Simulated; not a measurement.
# Hg4S8As4, a composed functional: a self-consistent calculation at fixed positions

Program: an electronic-structure code (development build), plane waves with its own PAW datasets. The cell is a known structure type with other elements put in, at an estimated volume, with no exact symmetry. It was generated, and needn't be a real material.

## Input

Lengths are in Å, energies in eV and positions fractional. Keys for the starting density, mixing and convergence are left out.

```yaml
crystal:
  lattice:
    - [5.963173, 0.0, 0.0]
    - [-1.446657, 5.785033, 0.0]
    - [-2.337503, -3.358069, 10.703946]
  atoms:
    - { symbol: Hg, position: [0.931, 0.738, 0.889] }
    - { symbol: S, position: [0.126, 0.906, 0.186] }
    - { symbol: As, position: [0.321, 0.348, 0.97] }
    - { symbol: As, position: [0.136, 0.588, 0.23] }
    - { symbol: As, position: [0.332, 0.188, 0.404] }
    - { symbol: As, position: [0.176, 0.414, 0.657] }
    - { symbol: S, position: [0.953, 0.338, 0.995] }
    - { symbol: S, position: [0.003, 0.214, 0.437] }
    - { symbol: Hg, position: [0.557, 0.007, 0.733] }
    - { symbol: S, position: [0.502, 0.554, 0.19] }
    - { symbol: Hg, position: [0.656, 0.053, 0.162] }
    - { symbol: S, position: [0.078, 0.097, 0.727] }
    - { symbol: S, position: [0.417, 0.674, 0.913] }
    - { symbol: S, position: [0.532, 0.44, 0.629] }
    - { symbol: Hg, position: [0.832, 0.698, 0.469] }
    - { symbol: S, position: [0.356, 0.832, 0.449] }
kpoints:
  mp_grid: { grid: [3, 3, 2], shift: [0.0, 0.0, 0.5] }
magnetization:
  spin_polarized: false
scf:
  occupations: { method: fermi_dirac }
  lower_state_search: "off"
hamiltonian:
  pseudopotentials: { kind: paw }
  xc: { exchange: b88, correlation: vwn5 }
basis:
  ecutwfc: 420
```

## Result

- Free energy: -82797.2441 eV per cell, -5174.8278 eV per atom (its zero depends on the PAW datasets)
- Energy extrapolated to zero smearing: -82797.1064 eV per cell
- Valence electrons: 188
- k-points at the start of the run: 9
- Spin: not polarised

Electrons near each atom are the smooth valence density's integral over a sphere (radii in Å: Hg 1.40, S 1.32, As 1.40). The spheres may overlap, only waves up to 11 Å⁻¹ are summed, and the values aren't ionic charges.

| Atom | Electrons |
|---|---|
| Hg 1 | 18.45 |
| S 2 | 5.50 |
| As 3 | 14.19 |
| As 4 | 14.22 |
| As 5 | 14.23 |
| As 6 | 14.21 |
| S 7 | 5.31 |
| S 8 | 5.50 |
| Hg 9 | 18.45 |
| S 10 | 5.30 |
| Hg 11 | 18.45 |
| S 12 | 5.32 |
| S 13 | 5.35 |
| S 14 | 5.39 |
| Hg 15 | 18.46 |
| S 16 | 5.31 |

Long-wave Fourier components of the smooth valence density, as its integral over the cell times exp(-iG·r), in electrons:

| h k l | d, Å | Re | Im |
|---|---|---|---|
| 0 0 1 | 10.704 | -0.46 | 2.00 |
| 0 1 -1 | 5.642 | -1.60 | 1.58 |
| 1 0 -1 | 5.609 | 0.90 | 3.32 |
| 1 0 0 | 5.559 | 1.10 | -11.3 |
| 0 1 0 | 5.520 | -0.43 | 4.07 |
| 0 0 2 | 5.352 | -4.03 | 4.12 |
| 1 -1 0 | 4.699 | 3.13 | 3.09 |
| 0 1 -2 | 4.590 | -3.33 | 3.90 |
| 1 0 -2 | 4.533 | 7.72 | -12.9 |
| 1 0 1 | 4.455 | -1.70 | 0.70 |
| 0 1 1 | 4.399 | 0.21 | 0.96 |
| 1 -1 1 | 4.336 | -12.6 | 21.0 |
| 1 -1 -1 | 4.270 | -5.37 | 0.30 |
| 1 1 -1 | 3.667 | 13.2 | 34.7 |

This state isn't known to be the ground state.
